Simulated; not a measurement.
# Si4Zn4Ba2, a composed functional: a self-consistent calculation at fixed positions

Program: an electronic-structure code (development build), plane waves with its own PAW datasets. The cell is a known structure type with other elements put in, at an estimated volume, with no exact symmetry. It was generated, and needn't be a real material.

## Input

Lengths are in Å, energies in eV and positions fractional. Keys for the starting density, mixing and convergence are left out.

```yaml
crystal:
  lattice:
    - [4.49286416, -0.02157032, 0.0175845]
    - [-0.02157032, 4.45972208, 0.00663999]
    - [0.04247887, 0.01604072, 10.83951505]
  atoms:
    - { symbol: Si, position: [0.99527, 0.475753, 0.869513] }
    - { symbol: Si, position: [0.491166, 0.989742, 0.148992] }
    - { symbol: Zn, position: [0.018349, 0.541381, 0.618729] }
    - { symbol: Zn, position: [0.517938, 0.994032, 0.367846] }
    - { symbol: Ba, position: [0.96589, 0.503183, 0.253484] }
    - { symbol: Ba, position: [0.476278, 0.995295, 0.750147] }
    - { symbol: Si, position: [0.996594, 0.982065, 0.484499] }
    - { symbol: Si, position: [0.518181, 0.539723, 0.506323] }
    - { symbol: Zn, position: [0.003298, 0.987495, 0.994371] }
    - { symbol: Zn, position: [0.525666, 0.481359, 0.98581] }
kpoints:
  mp_grid: { grid: [4, 4, 2], shift: [0.5, 0.5, 0.5] }
magnetization:
  spin_polarized: false
scf:
  occupations: { method: methfessel_paxton, width: 0.1817 }
  lower_state_search: "off"
hamiltonian:
  pseudopotentials: { kind: paw }
  xc:
    exchange: { pbe: { weight: 1.0, kappa: 0.577, mu: 0.2694 } }
    correlation: { pbe: { weight: 1.0, beta: 0.0849 } }
basis:
  ecutwfc: 420
```

## Result

- Free energy: -27842.9530 eV per cell, -2784.2953 eV per atom (its zero depends on the PAW datasets)
- Energy extrapolated to zero smearing: -27842.9488 eV per cell
- Valence electrons: 84
- k-points at the start of the run: 16
- Spin: not polarised

Electrons near each atom are the smooth valence density's integral over a sphere (radii in Å: Si 1.40, Zn 1.40, Ba 1.40). The spheres may overlap, only waves up to 11 Å⁻¹ are summed, and the values aren't ionic charges.

| Atom | Electrons |
|---|---|
| Si 1 | 3.23 |
| Si 2 | 3.17 |
| Zn 3 | 11.36 |
| Zn 4 | 11.46 |
| Ba 5 | 7.43 |
| Ba 6 | 7.40 |
| Si 7 | 3.16 |
| Si 8 | 3.15 |
| Zn 9 | 11.17 |
| Zn 10 | 11.20 |

Long-wave Fourier components of the smooth valence density, as its integral over the cell times exp(-iG·r), in electrons:

| h k l | d, Å | Re | Im |
|---|---|---|---|
| 0 0 1 | 10.839 | 4.02 | 0.24 |
| 0 0 2 | 5.420 | 11.4 | 3.32 |
| 1 0 0 | 4.493 | 0.08 | 2.01 |
| 0 1 0 | 4.460 | 0.42 | 3.48 |
| 1 0 1 | 4.162 | 2.92 | 6.66 |
| 1 0 -1 | 4.139 | -3.63 | -4.45 |
| 0 1 1 | 4.128 | -0.73 | -10.1 |
| 0 1 -1 | 4.120 | 1.40 | 3.48 |
| 0 0 3 | 3.613 | 25.4 | 5.34 |
| 1 0 2 | 3.472 | -0.34 | -14.3 |
| 0 1 2 | 3.449 | 0.79 | 14.2 |
| 1 0 -2 | 3.446 | 4.61 | 16.3 |
| 0 1 -2 | 3.438 | -4.13 | -13.9 |
| 1 -1 0 | 3.180 | -7.52 | -4.29 |

This state isn't known to be the ground state.
